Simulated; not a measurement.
# HoBi, PBE: a self-consistent calculation at fixed positions

Program: an electronic-structure code (development build), plane waves with its own PAW datasets. The cell is a known structure type with other elements put in, at an estimated volume. It was generated, and needn't be a real material.

## Input

Lengths are in Å, energies in eV and positions fractional. Keys for the starting density, mixing and convergence are left out.

```yaml
crystal:
  lattice:
    - [0.0, 3.093313, 3.093313]
    - [3.093313, 0.0, 3.093313]
    - [3.093313, 3.093313, 0.0]
  atoms:
    - { symbol: Ho, position: [0.0, 0.0, 0.0] }
    - { symbol: Bi, position: [0.5, 0.5, 0.5] }
kpoints:
  mp_grid: { grid: [5, 5, 5], shift: [0.0, 0.0, 0.0] }
magnetization:
  spin_polarized: false
scf:
  occupations: { method: fermi_dirac, width: 0.0222 }
  lower_state_search: "off"
hamiltonian:
  pseudopotentials: { kind: paw }
  xc: pbe
basis:
  ecutwfc: 420
```

## Result

- Free energy: -23714.5803 eV per cell, -11857.2902 eV per atom (its zero depends on the PAW datasets)
- Energy extrapolated to zero smearing: -23714.5382 eV per cell
- Valence electrons: 36
- k-points at the start of the run: 10
- Spin: not polarised

Electrons near each atom are the smooth valence density's integral over a sphere (radii in Å: Ho 1.40, Bi 1.40). The spheres may overlap, only waves up to 11 Å⁻¹ are summed, and the values aren't ionic charges.

| Atom | Electrons |
|---|---|
| Ho 1 | 18.98 |
| Bi 2 | 13.08 |

Long-wave Fourier components of the smooth valence density, as its integral over the cell times exp(-iG·r), in electrons:

| h k l | d, Å | Re | Im |
|---|---|---|---|
| 0 0 1 | 3.572 | 5.67 | 0.00 |
| 0 1 0 | 3.572 | 5.67 | 0.00 |
| 1 0 0 | 3.572 | 5.67 | 0.00 |
| 1 1 1 | 3.572 | 5.67 | 0.00 |
| 0 1 1 | 3.093 | 22.0 | 0.00 |
| 1 0 1 | 3.093 | 22.0 | 0.00 |
| 1 1 0 | 3.093 | 22.0 | 0.00 |
| 0 1 -1 | 2.187 | 15.5 | 0.00 |
| 1 0 -1 | 2.187 | 15.5 | 0.00 |
| 1 1 2 | 2.187 | 15.5 | 0.00 |
| 1 2 1 | 2.187 | 15.5 | 0.00 |
| 1 -1 0 | 2.187 | 15.5 | 0.00 |
| 2 1 1 | 2.187 | 15.5 | 0.00 |
| 1 1 -1 | 1.865 | 4.93 | 0.00 |

This state isn't known to be the ground state.
